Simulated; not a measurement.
# Se5Li6Pb2, r2SCAN: a self-consistent calculation at fixed positions

Program: an electronic-structure code (development build), plane waves with its own PAW datasets. The cell is a stack of two films. It was generated, and needn't be a real material.

## Input

Lengths are in Å, energies in eV and positions fractional. Keys for the starting density, mixing and convergence are left out.

```yaml
crystal:
  lattice:
    - [4.261973, 0.050212, -0.012512]
    - [2.174471, 3.741716, 0.003068]
    - [-0.052365, 0.045058, 17.747571]
  atoms:
    - { symbol: Se, position: [0.626292, 0.395639, 0.095557] }
    - { symbol: Se, position: [0.964775, 0.684829, 0.291825] }
    - { symbol: Se, position: [0.273567, 0.056467, 0.472416] }
    - { symbol: Li, position: [0.94284, 0.692126, 0.147994] }
    - { symbol: Li, position: [0.336109, 0.003105, 0.32514] }
    - { symbol: Li, position: [0.637997, 0.332933, 0.519134] }
    - { symbol: Li, position: [0.261762, 0.039461, 0.04682] }
    - { symbol: Li, position: [0.629409, 0.371274, 0.237047] }
    - { symbol: Li, position: [0.953127, 0.689622, 0.431596] }
    - { symbol: Pb, position: [0.075685, 0.172231, 0.740341] }
    - { symbol: Pb, position: [0.422261, 0.488446, 0.937646] }
    - { symbol: Se, position: [0.404218, 0.490003, 0.641888] }
    - { symbol: Se, position: [0.749472, 0.820746, 0.847134] }
kpoints:
  mp_grid: { grid: [5, 5, 1], shift: [0.5, 0.0, 0.5] }
magnetization:
  spin_polarized: false
scf:
  occupations: { method: fermi_dirac }
  lower_state_search: "off"
hamiltonian:
  pseudopotentials: { kind: paw }
  xc: r2scan
total_charge: 2
basis:
  ecutwfc: 500
```

## Result

- Free energy: -52486.9863 eV per cell, -4037.4605 eV per atom (its zero depends on the PAW datasets)
- Energy extrapolated to zero smearing: -52486.8914 eV per cell
- Valence electrons: 124
- k-points at the start of the run: 13
- Spin: not polarised

Electrons near each atom are the smooth valence density's integral over a sphere (radii in Å: Se 1.40, Li 1.40, Pb 1.40). The spheres may overlap, only waves up to 11 Å⁻¹ are summed, and the values aren't ionic charges.

| Atom | Electrons |
|---|---|
| Se 1 | 15.09 |
| Se 2 | 15.07 |
| Se 3 | 14.94 |
| Li 4 | 2.70 |
| Li 5 | 2.80 |
| Li 6 | 2.81 |
| Li 7 | 2.65 |
| Li 8 | 2.72 |
| Li 9 | 2.81 |
| Pb 10 | 11.76 |
| Pb 11 | 11.84 |
| Se 12 | 14.74 |
| Se 13 | 14.89 |

Long-wave Fourier components of the smooth valence density, as its integral over the cell times exp(-iG·r), in electrons:

| h k l | d, Å | Re | Im |
|---|---|---|---|
| 0 0 1 | 17.747 | 2.12 | 7.55 |
| 0 0 2 | 8.874 | -3.80 | 4.52 |
| 0 0 3 | 5.916 | -2.01 | -3.04 |
| 0 0 4 | 4.437 | -3.37 | -3.77 |
| 1 1 0 | 3.735 | 4.97 | 6.01 |
| 0 1 0 | 3.716 | -14.8 | 1.36 |
| 1 0 0 | 3.660 | -8.53 | -2.91 |
| 1 1 -1 | 3.656 | 7.33 | 4.30 |
| 1 1 1 | 3.653 | 14.2 | 11.3 |
| 0 1 1 | 3.641 | -7.36 | 6.06 |
| 0 1 -1 | 3.633 | -20.1 | -1.27 |
| 1 0 -1 | 3.590 | -15.2 | 32.7 |
| 1 0 1 | 3.579 | -2.53 | 13.8 |
| 0 0 5 | 3.549 | -34.5 | -22.3 |

This state isn't known to be the ground state.
